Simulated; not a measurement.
# F6PdCs2, PBE: a self-consistent calculation at fixed positions

Program: an electronic-structure code (development build), plane waves with its own PAW datasets. The cell is strained, with displaced atoms. It was generated, and needn't be a real material.

## Input

Lengths are in Å, energies in eV and positions fractional. Keys for the starting density, mixing and convergence are left out.

```yaml
crystal:
  lattice:
    - [0.019257, 4.657682, 4.641009]
    - [4.61022, 0.102045, 4.558221]
    - [4.672361, 4.637035, 0.039904]
  atoms:
    - { symbol: F, position: [0.775875, 0.21761, 0.188031] }
    - { symbol: F, position: [0.230335, 0.771078, 0.232618] }
    - { symbol: F, position: [0.202058, 0.781331, 0.799601] }
    - { symbol: F, position: [0.811696, 0.208498, 0.772276] }
    - { symbol: F, position: [0.196974, 0.220157, 0.786314] }
    - { symbol: F, position: [0.797947, 0.779861, 0.21521] }
    - { symbol: Pd, position: [0.985881, 0.997156, 0.001266] }
    - { symbol: Cs, position: [0.259308, 0.226211, 0.233173] }
    - { symbol: Cs, position: [0.758272, 0.763179, 0.747197] }
kpoints:
  mp_grid: { grid: [4, 4, 4], shift: [0.0, 0.0, 0.5] }
magnetization:
  spin_polarized: false
scf:
  occupations: { method: cold, width: 0.156 }
  lower_state_search: "off"
hamiltonian:
  pseudopotentials: { kind: paw }
  xc: pbe
basis:
  ecutwfc: 420
```

## Result

- Free energy: -23166.7085 eV per cell, -2574.0787 eV per atom (its zero depends on the PAW datasets)
- Energy extrapolated to zero smearing: -23166.7085 eV per cell
- Valence electrons: 78
- k-points at the start of the run: 32
- Spin: not polarised

Electrons near each atom are the smooth valence density's integral over a sphere (radii in Å: F 0.96, Pd 1.40, Cs 1.40). The spheres may overlap, only waves up to 11 Å⁻¹ are summed, and the values aren't ionic charges.

| Atom | Electrons |
|---|---|
| F 1 | 6.69 |
| F 2 | 6.59 |
| F 3 | 6.67 |
| F 4 | 6.69 |
| F 5 | 6.65 |
| F 6 | 6.70 |
| Pd 7 | 18.06 |
| Cs 8 | 6.69 |
| Cs 9 | 6.69 |

Long-wave Fourier components of the smooth valence density, as its integral over the cell times exp(-iG·r), in electrons:

| h k l | d, Å | Re | Im |
|---|---|---|---|
| 1 1 1 | 5.376 | 23.3 | 1.61 |
| 1 0 0 | 5.347 | 25.4 | 1.05 |
| 0 0 1 | 5.314 | 24.6 | 0.02 |
| 0 1 0 | 5.219 | 23.9 | 0.54 |
| 0 1 1 | 4.631 | 18.3 | -0.77 |
| 1 0 1 | 4.595 | 17.0 | 4.34 |
| 1 1 0 | 4.578 | 17.8 | 1.64 |
| 1 1 2 | 3.291 | 10.6 | 1.60 |
| 2 1 1 | 3.288 | 10.5 | 6.13 |
| 1 0 -1 | 3.272 | 10.9 | -1.48 |
| 1 2 1 | 3.240 | 9.91 | 0.41 |
| 1 -1 0 | 3.233 | 9.67 | 1.73 |
| 0 1 -1 | 3.200 | 8.73 | -1.19 |
| 2 1 2 | 2.804 | 14.3 | 4.33 |

This state isn't known to be the ground state.
